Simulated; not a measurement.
# CsCd, PBE: a self-consistent calculation at fixed positions

Program: an electronic-structure code (development build), plane waves with its own PAW datasets. The cell is a known structure type with other elements put in, then strained and with its atoms displaced. It was generated, and needn't be a real material.

## Input

Lengths are in Å, energies in eV and positions fractional. Keys for the starting density, mixing and convergence are left out.

```yaml
crystal:
  lattice:
    - [0.045514, 3.580999, 3.523569]
    - [3.626646, 0.01089, 3.558193]
    - [3.647402, 3.636379, -0.009866]
  atoms:
    - { symbol: Cs, position: [0.93856, 0.999269, 0.00158] }
    - { symbol: Cd, position: [0.536315, 0.453609, 0.57844] }
kpoints:
  mp_grid: { grid: [5, 4, 4], shift: [0.0, 0.0, 0.0] }
magnetization:
  spin_polarized: false
scf:
  occupations: { method: fermi_dirac }
  lower_state_search: "off"
hamiltonian:
  pseudopotentials: { kind: paw }
  xc: pbe
basis:
  ecutwfc: 420
```

## Result

- Free energy: -13924.3783 eV per cell, -6962.1891 eV per atom (its zero depends on the PAW datasets)
- Energy extrapolated to zero smearing: -13924.3516 eV per cell
- Valence electrons: 29
- k-points at the start of the run: 42
- Spin: not polarised

Electrons near each atom are the smooth valence density's integral over a sphere (radii in Å: Cs 1.40, Cd 1.40). The spheres may overlap, only waves up to 11 Å⁻¹ are summed, and the values aren't ionic charges.

| Atom | Electrons |
|---|---|
| Cs 1 | 6.71 |
| Cd 2 | 18.72 |

Long-wave Fourier components of the smooth valence density, as its integral over the cell times exp(-iG·r), in electrons:

| h k l | d, Å | Re | Im |
|---|---|---|---|
| 0 0 1 | 4.175 | -9.28 | 7.54 |
| 1 1 1 | 4.159 | -10.1 | 8.46 |
| 0 1 0 | 4.144 | -10.5 | -4.57 |
| 1 0 0 | 4.090 | -11.1 | 5.38 |
| 0 1 1 | 3.614 | 18.8 | -3.03 |
| 1 0 1 | 3.603 | 15.0 | -8.44 |
| 1 1 0 | 3.546 | 18.5 | 2.45 |
| 1 1 2 | 2.575 | 9.13 | -8.82 |
| 0 1 -1 | 2.543 | 10.4 | 8.41 |
| 1 2 1 | 2.540 | 13.6 | -0.90 |
| 1 -1 0 | 2.528 | 12.0 | -5.14 |
| 1 0 -1 | 2.522 | 13.1 | 3.82 |
| 2 1 1 | 2.511 | 10.6 | -5.87 |
| 1 2 2 | 2.188 | -7.25 | 6.47 |

This state isn't known to be the ground state.
